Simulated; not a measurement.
# N6ZrScAl6, PBE: a self-consistent calculation at fixed positions

Program: an electronic-structure code (development build), plane waves with its own PAW datasets. The cell is a crystal's, with a point defect. It was generated, and needn't be a real material.

## Input

Lengths are in Å, energies in eV and positions fractional. Keys for the starting density, mixing and convergence are left out.

```yaml
crystal:
  lattice:
    - [3.43054, -0.008415, -0.00571]
    - [-1.722558, 2.989858, 0.006987]
    - [-0.028551, 0.023856, 17.054503]
  atoms:
    - { symbol: "N", position: [0.250381, 0.649274, 0.252928] }
    - { symbol: "N", position: [0.693787, 0.347488, 0.740892] }
    - { symbol: "N", position: [0.269815, 0.634415, 0.580143] }
    - { symbol: "N", position: [0.695131, 0.377633, 0.094788] }
    - { symbol: "N", position: [0.377008, 0.701892, 0.916772] }
    - { symbol: "N", position: [0.603582, 0.329066, 0.420453] }
    - { symbol: Zr, position: [0.974759, 0.025308, 0.001082] }
    - { symbol: Sc, position: [0.001205, 0.012427, 0.501125] }
    - { symbol: Al, position: [0.350312, 0.723348, 0.134875] }
    - { symbol: Al, position: [0.567173, 0.307353, 0.62502] }
    - { symbol: Al, position: [0.232913, 0.645456, 0.384868] }
    - { symbol: Al, position: [0.654584, 0.350702, 0.867294] }
    - { symbol: Al, position: [0.336841, 0.675079, 0.737025] }
    - { symbol: Al, position: [0.666048, 0.383591, 0.241496] }
kpoints:
  mp_grid: { grid: [6, 6, 1], shift: [0.0, 0.5, 0.5] }
magnetization:
  spin_polarized: false
scf:
  occupations: { method: fermi_dirac }
hamiltonian:
  pseudopotentials: { kind: paw }
  xc: pbe
total_charge: -2
basis:
  ecutwfc: 420
```

## Result

- Free energy: -11831.4206 eV per cell, -845.1015 eV per atom (its zero depends on the PAW datasets)
- Energy extrapolated to zero smearing: -11831.2973 eV per cell
- Valence electrons: 73
- k-points at the start of the run: 18
- Spin: not polarised

Electrons near each atom are the smooth valence density's integral over a sphere (radii in Å: N 1.02, Zr 1.40, Sc 1.40, Al 1.40). The spheres may overlap, only waves up to 11 Å⁻¹ are summed, and the values aren't ionic charges.

| Atom | Electrons |
|---|---|
| N 1 | 5.06 |
| N 2 | 5.05 |
| N 3 | 4.87 |
| N 4 | 4.86 |
| N 5 | 4.86 |
| N 6 | 4.90 |
| Zr 7 | 10.26 |
| Sc 8 | 10.03 |
| Al 9 | 2.77 |
| Al 10 | 2.75 |
| Al 11 | 2.60 |
| Al 12 | 2.41 |
| Al 13 | 2.81 |
| Al 14 | 2.99 |

Long-wave Fourier components of the smooth valence density, as its integral over the cell times exp(-iG·r), in electrons:

| h k l | d, Å | Re | Im |
|---|---|---|---|
| 0 0 1 | 17.054 | -0.17 | -0.19 |
| 0 0 2 | 8.527 | 15.7 | -1.66 |
| 0 0 3 | 5.685 | -0.67 | 0.04 |
| 0 0 4 | 4.264 | 13.3 | 2.12 |
| 0 0 5 | 3.411 | -2.04 | 0.80 |
| 0 1 0 | 2.986 | -0.49 | -0.88 |
| 1 -1 0 | 2.981 | 0.34 | 0.30 |
| 1 0 0 | 2.968 | 2.96 | -0.14 |
| 0 1 1 | 2.942 | 0.58 | 1.71 |
| 0 1 -1 | 2.939 | -0.13 | 0.33 |
| 1 -1 -1 | 2.938 | 0.42 | 2.10 |
| 1 -1 1 | 2.934 | -1.75 | 2.62 |
| 1 0 -1 | 2.925 | 0.16 | 3.90 |
| 1 0 1 | 2.924 | -2.01 | 1.91 |

This state isn't known to be the ground state.
